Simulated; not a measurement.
# NdRbO2HoSiOs3, a composed functional: a self-consistent calculation at fixed positions

Program: an electronic-structure code (development build), plane waves with its own PAW datasets. The cell is a stack of two films. It was generated, and needn't be a real material.

## Input

Lengths are in Å, energies in eV and positions fractional. Keys for the starting density, mixing and convergence are left out.

```yaml
crystal:
  lattice:
    - [4.05208, -0.020469, -0.075514]
    - [-0.03574, 6.703294, 0.006953]
    - [-0.127977, 0.006748, 6.820633]
  atoms:
    - { symbol: Nd, position: [0.717956, 0.577594, 0.214843] }
    - { symbol: Rb, position: [0.737421, 0.095885, 0.209463] }
    - { symbol: O, position: [0.216536, 0.391345, 0.185179] }
    - { symbol: O, position: [0.267921, 0.775449, 0.257384] }
    - { symbol: Ho, position: [0.247905, 0.480972, 0.599388] }
    - { symbol: Si, position: [0.741528, 0.986551, 0.601533] }
    - { symbol: Os, position: [0.241035, 0.001287, 0.604741] }
    - { symbol: Os, position: [0.768718, 0.753522, 0.796324] }
    - { symbol: Os, position: [0.764272, 0.256299, 0.83194] }
kpoints:
  mp_grid: { grid: [5, 3, 3], shift: [0.0, 0.0, 0.0] }
magnetization:
  spin_polarized: false
scf:
  occupations: { method: gaussian, width: 0.0793 }
  lower_state_search: standard
hamiltonian:
  pseudopotentials: { kind: paw }
  xc: { exchange: r2scan, correlation: pbesol }
basis:
  ecutwfc: 500
```

## Result

- Free energy: -57980.9184 eV per cell, -6442.3243 eV per atom (its zero depends on the PAW datasets)
- Energy extrapolated to zero smearing: -57980.8672 eV per cell
- Valence electrons: 108
- k-points at the start of the run: 23
- Spin: not polarised

Electrons near each atom are the smooth valence density's integral over a sphere (radii in Å: Nd 1.40, Rb 1.40, O 0.95, Ho 1.40, Si 1.40, Os 1.40). The spheres may overlap, only waves up to 11 Å⁻¹ are summed, and the values aren't ionic charges.

| Atom | Electrons |
|---|---|
| Nd 1 | 11.53 |
| Rb 2 | 7.62 |
| O 3 | 5.58 |
| O 4 | 5.55 |
| Ho 5 | 18.86 |
| Si 6 | 5.84 |
| Os 7 | 15.25 |
| Os 8 | 14.90 |
| Os 9 | 14.60 |

Long-wave Fourier components of the smooth valence density, as its integral over the cell times exp(-iG·r), in electrons:

| h k l | d, Å | Re | Im |
|---|---|---|---|
| 0 0 1 | 6.817 | -11.5 | 18.1 |
| 0 1 0 | 6.703 | -9.20 | 1.19 |
| 0 1 1 | 4.784 | 2.49 | 3.08 |
| 0 1 -1 | 4.775 | -4.03 | -8.02 |
| 1 0 0 | 4.050 | 1.42 | 1.34 |
| 1 0 -1 | 3.540 | 2.52 | 24.5 |
| 1 -1 0 | 3.482 | 1.45 | 7.45 |
| 1 1 0 | 3.450 | -0.51 | 4.49 |
| 1 0 1 | 3.426 | -2.16 | 31.6 |
| 0 0 2 | 3.409 | -25.8 | -19.9 |
| 0 2 0 | 3.352 | 7.83 | 0.38 |
| 1 -1 -1 | 3.143 | -1.61 | -6.63 |
| 1 1 -1 | 3.118 | 6.15 | -1.10 |
| 1 -1 1 | 3.060 | -3.08 | -0.23 |

This state isn't known to be the ground state.
